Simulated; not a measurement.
# CsCaO2, r2SCAN: a self-consistent calculation at fixed positions

Program: an electronic-structure code (development build), plane waves with its own PAW datasets. The cell is a known structure type with other elements put in, at an estimated volume. It was generated, and needn't be a real material.

## Input

Lengths are in Å, energies in eV and positions fractional. Keys for the starting density, mixing and convergence are left out.

```yaml
crystal:
  lattice:
    - [3.729573, 0.0, 0.0]
    - [-1.864787, 3.229911, 0.0]
    - [-1.864787, 1.076637, 6.286518]
  atoms:
    - { symbol: Cs, position: [0.0, 0.0, 0.0] }
    - { symbol: Ca, position: [0.5, 0.5, 0.5] }
    - { symbol: O, position: [0.24, 0.76, 0.72] }
    - { symbol: O, position: [0.76, 0.24, 0.28] }
kpoints:
  mp_grid: { grid: [6, 6, 3], shift: [0.5, 0.5, 0.5] }
magnetization:
  spin_polarized: false
scf:
  occupations: { method: fermi_dirac }
  lower_state_search: "off"
hamiltonian:
  pseudopotentials: { kind: paw }
  xc: r2scan
basis:
  ecutwfc: 500
```

## Result

- Free energy: -8646.1813 eV per cell, -2161.5453 eV per atom (its zero depends on the PAW datasets)
- Energy extrapolated to zero smearing: -8646.0751 eV per cell
- Valence electrons: 31
- k-points at the start of the run: 33
- Spin: not polarised

Electrons near each atom are the smooth valence density's integral over a sphere (radii in Å: Cs 1.40, Ca 1.40, O 0.95). The spheres may overlap, only waves up to 11 Å⁻¹ are summed, and the values aren't ionic charges.

| Atom | Electrons |
|---|---|
| Cs 1 | 6.77 |
| Ca 2 | 8.37 |
| O 3 | 5.53 |
| O 4 | 5.53 |

Long-wave Fourier components of the smooth valence density, as its integral over the cell times exp(-iG·r), in electrons:

| h k l | d, Å | Re | Im |
|---|---|---|---|
| 0 0 1 | 6.287 | -3.72 | 0.00 |
| 0 1 0 | 3.184 | -1.90 | 0.00 |
| 1 0 0 | 3.184 | -1.90 | 0.00 |
| 1 -1 -1 | 3.184 | -1.90 | 0.00 |
| 0 0 2 | 3.143 | 0.40 | 0.00 |
| 0 1 1 | 3.056 | -0.35 | 0.00 |
| 1 0 -1 | 3.056 | -0.35 | 0.00 |
| 1 -1 0 | 3.056 | -0.35 | 0.00 |
| 0 1 -1 | 2.665 | 15.4 | 0.00 |
| 1 0 1 | 2.665 | 15.4 | 0.00 |
| 1 -1 -2 | 2.665 | 15.4 | 0.00 |
| 0 1 2 | 2.453 | -0.56 | 0.00 |
| 1 0 -2 | 2.453 | -0.56 | 0.00 |
| 1 -1 1 | 2.453 | -0.56 | 0.00 |

This state isn't known to be the ground state.
